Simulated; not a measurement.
# Ga2, a composed functional: a self-consistent calculation at fixed positions

Program: an electronic-structure code (development build), plane waves with its own PAW datasets. The cell is a crystal's, with a point defect. It was generated, and needn't be a real material.

## Input

Lengths are in Å, energies in eV and positions fractional. Keys for the starting density, mixing and convergence are left out.

```yaml
crystal:
  lattice:
    - [4.25361, -0.083779, -0.025639]
    - [-2.199359, 3.832302, 0.044483]
    - [-0.024245, 0.034574, 4.167993]
  atoms:
    - { symbol: Ga, position: [0.325281, 0.592931, 0.508237] }
    - { symbol: Ga, position: [0.688393, 0.327986, 0.487736] }
kpoints:
  mp_grid: { grid: [5, 5, 4], shift: [0.0, 0.5, 0.5] }
magnetization:
  spin_polarized: false
scf:
  occupations: { method: fermi_dirac }
  lower_state_search: "off"
hamiltonian:
  pseudopotentials: { kind: paw }
  xc: { exchange: slater, correlation: pbe }
basis:
  ecutwfc: 420
```

## Result

- Free energy: -7342.8092 eV per cell, -3671.4046 eV per atom (its zero depends on the PAW datasets)
- Energy extrapolated to zero smearing: -7342.7801 eV per cell
- Valence electrons: 26
- k-points at the start of the run: 50
- Spin: not polarised

Electrons near each atom are the smooth valence density's integral over a sphere (radii in Å: Ga 1.40). The spheres may overlap, only waves up to 11 Å⁻¹ are summed, and the values aren't ionic charges.

| Atom | Electrons |
|---|---|
| Ga 1 | 11.95 |
| Ga 2 | 11.95 |

Long-wave Fourier components of the smooth valence density, as its integral over the cell times exp(-iG·r), in electrons:

| h k l | d, Å | Re | Im |
|---|---|---|---|
| 0 0 1 | 4.167 | -20.9 | -0.27 |
| 0 1 0 | 3.788 | -13.1 | -3.32 |
| 1 -1 0 | 3.770 | -7.48 | 2.24 |
| 1 0 0 | 3.647 | -8.18 | 0.35 |
| 0 1 1 | 2.826 | 10.6 | 2.83 |
| 1 -1 -1 | 2.821 | 7.49 | -2.35 |
| 0 1 -1 | 2.780 | 12.2 | 2.93 |
| 1 -1 1 | 2.771 | 5.53 | -1.58 |
| 1 0 -1 | 2.747 | 6.14 | -0.34 |
| 1 0 1 | 2.742 | 8.14 | -0.25 |
| 1 -2 0 | 2.209 | 12.0 | -7.17 |
| 1 1 0 | 2.135 | 13.5 | 2.81 |
| 2 -1 0 | 2.126 | 13.5 | -4.68 |
| 0 0 2 | 2.084 | 14.5 | 0.37 |

This state isn't known to be the ground state.
